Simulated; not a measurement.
# Sm2Ni2Al8, r2SCAN: a self-consistent calculation at fixed positions

Program: an electronic-structure code (development build), plane waves with its own PAW datasets. The cell is strained, with displaced atoms. It was generated, and needn't be a real material.

## Input

Lengths are in Å, energies in eV and positions fractional. Keys for the starting density, mixing and convergence are left out.

```yaml
crystal:
  lattice:
    - [4.045759, -0.001891, -0.001546]
    - [2.026477, -7.696413, -0.004491]
    - [0.002495, -0.003155, -6.531833]
  atoms:
    - { symbol: Sm, position: [0.389965, 0.229933, 0.753161] }
    - { symbol: Sm, position: [0.624922, 0.770872, 0.238812] }
    - { symbol: Ni, position: [0.733875, 0.55357, 0.75222] }
    - { symbol: Ni, position: [0.280551, 0.457134, 0.245729] }
    - { symbol: Al, position: [0.191077, 0.615862, 0.944213] }
    - { symbol: Al, position: [0.809277, 0.379536, 0.458898] }
    - { symbol: Al, position: [0.80151, 0.38471, 0.061632] }
    - { symbol: Al, position: [0.19288, 0.619146, 0.547092] }
    - { symbol: Al, position: [0.590416, 0.844129, 0.741458] }
    - { symbol: Al, position: [0.413446, 0.158079, 0.25019] }
    - { symbol: Al, position: [0.999785, 0.013218, 0.002632] }
    - { symbol: Al, position: [0.990645, 0.008737, 0.4985] }
kpoints:
  mp_grid: { grid: [5, 3, 3], shift: [0.5, 0.5, 0.5] }
magnetization:
  spin_polarized: false
scf:
  occupations: { method: fermi_dirac }
  lower_state_search: standard
hamiltonian:
  pseudopotentials: { kind: paw }
  xc: r2scan
basis:
  ecutwfc: 500
```

## Result

- Free energy: -32526.6976 eV per cell, -2710.5581 eV per atom (its zero depends on the PAW datasets)
- Energy extrapolated to zero smearing: -32526.5187 eV per cell
- Valence electrons: 92
- k-points at the start of the run: 23
- Spin: not polarised

Electrons near each atom are the smooth valence density's integral over a sphere (radii in Å: Sm 1.40, Ni 1.38, Al 1.40). The spheres may overlap, only waves up to 11 Å⁻¹ are summed, and the values aren't ionic charges.

| Atom | Electrons |
|---|---|
| Sm 1 | 13.85 |
| Sm 2 | 13.83 |
| Ni 3 | 18.19 |
| Ni 4 | 18.18 |
| Al 5 | 2.42 |
| Al 6 | 2.38 |
| Al 7 | 2.40 |
| Al 8 | 2.37 |
| Al 9 | 2.21 |
| Al 10 | 2.20 |
| Al 11 | 2.05 |
| Al 12 | 2.05 |

Long-wave Fourier components of the smooth valence density, as its integral over the cell times exp(-iG·r), in electrons:

| h k l | d, Å | Re | Im |
|---|---|---|---|
| 0 1 0 | 7.696 | -28.8 | 0.74 |
| 0 0 1 | 6.532 | 1.69 | -0.01 |
| 0 1 1 | 4.982 | 10.2 | 0.74 |
| 0 1 -1 | 4.978 | -11.2 | 0.27 |
| 1 1 0 | 3.914 | -19.2 | 1.16 |
| 1 0 0 | 3.912 | -18.4 | 1.07 |
| 0 2 0 | 3.848 | 6.00 | -1.90 |
| 1 1 1 | 3.359 | 15.0 | -1.82 |
| 1 0 1 | 3.357 | -16.3 | 0.78 |
| 1 1 -1 | 3.356 | -16.5 | 1.60 |
| 1 0 -1 | 3.355 | 14.8 | -0.59 |
| 0 2 1 | 3.317 | 20.5 | -1.05 |
| 0 2 -1 | 3.314 | -21.0 | 1.25 |
| 0 0 2 | 3.266 | -44.8 | -1.51 |

This state isn't known to be the ground state.
